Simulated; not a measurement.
# V2Na2Br6, a composed functional: a self-consistent calculation at fixed positions

Program: an electronic-structure code (development build), plane waves with its own PAW datasets. The cell is a known structure type with other elements put in, then strained and with its atoms displaced. It was generated, and needn't be a real material.

## Input

Lengths are in Å, energies in eV and positions fractional. Keys for the starting density, mixing and convergence are left out.

```yaml
crystal:
  lattice:
    - [3.61497, 6.257687, 0.03266]
    - [-3.55524, 6.223201, 0.017092]
    - [0.012997, 0.023981, 6.210315]
  atoms:
    - { symbol: V, position: [0.008343, 0.026679, 0.005094] }
    - { symbol: V, position: [0.022127, 0.991219, 0.505346] }
    - { symbol: Na, position: [0.320338, 0.374393, 0.736778] }
    - { symbol: Na, position: [0.676488, 0.669839, 0.295005] }
    - { symbol: Br, position: [0.146524, 0.158939, 0.272425] }
    - { symbol: Br, position: [0.854573, 0.29197, 0.716064] }
    - { symbol: Br, position: [0.705908, 0.1728, 0.275393] }
    - { symbol: Br, position: [0.817108, 0.831683, 0.754628] }
    - { symbol: Br, position: [0.134498, 0.704904, 0.248719] }
    - { symbol: Br, position: [0.320018, 0.829684, 0.732616] }
kpoints:
  mp_grid: { grid: [3, 3, 3], shift: [0.0, 0.5, 0.0] }
magnetization:
  spin_polarized: false
scf:
  occupations: { method: fermi_dirac }
  lower_state_search: "off"
hamiltonian:
  pseudopotentials: { kind: paw }
  xc: { exchange: r2scan, correlation: pbesol }
basis:
  ecutwfc: 500
```

## Result

- Free energy: -25625.5394 eV per cell, -2562.5539 eV per atom (its zero depends on the PAW datasets)
- Energy extrapolated to zero smearing: -25625.3388 eV per cell
- Valence electrons: 86
- k-points at the start of the run: 14
- Spin: not polarised

Electrons near each atom are the smooth valence density's integral over a sphere (radii in Å: V 1.40, Na 1.40, Br 1.40). The spheres may overlap, only waves up to 11 Å⁻¹ are summed, and the values aren't ionic charges.

| Atom | Electrons |
|---|---|
| V 1 | 12.22 |
| V 2 | 12.68 |
| Na 3 | 8.04 |
| Na 4 | 8.04 |
| Br 5 | 6.36 |
| Br 6 | 6.36 |
| Br 7 | 6.27 |
| Br 8 | 6.14 |
| Br 9 | 6.29 |
| Br 10 | 6.28 |

Long-wave Fourier components of the smooth valence density, as its integral over the cell times exp(-iG·r), in electrons:

| h k l | d, Å | Re | Im |
|---|---|---|---|
| 1 0 0 | 6.243 | 25.0 | -0.93 |
| 1 1 0 | 6.240 | 24.1 | -3.64 |
| 0 0 1 | 6.210 | -6.25 | 0.29 |
| 0 1 0 | 6.191 | 21.5 | 0.22 |
| 1 0 1 | 4.420 | 7.36 | -2.72 |
| 1 1 1 | 4.419 | -6.46 | 1.17 |
| 1 0 -1 | 4.386 | -5.82 | 1.04 |
| 0 1 1 | 4.385 | 4.71 | -3.58 |
| 1 1 -1 | 4.385 | 6.24 | 1.19 |
| 0 1 -1 | 4.384 | -3.38 | -0.06 |
| 2 1 0 | 3.613 | 25.1 | -6.55 |
| 1 -1 0 | 3.585 | 25.0 | 2.34 |
| 1 2 0 | 3.583 | 23.8 | -9.99 |
| 2 1 1 | 3.135 | 0.04 | -0.39 |

This state isn't known to be the ground state.
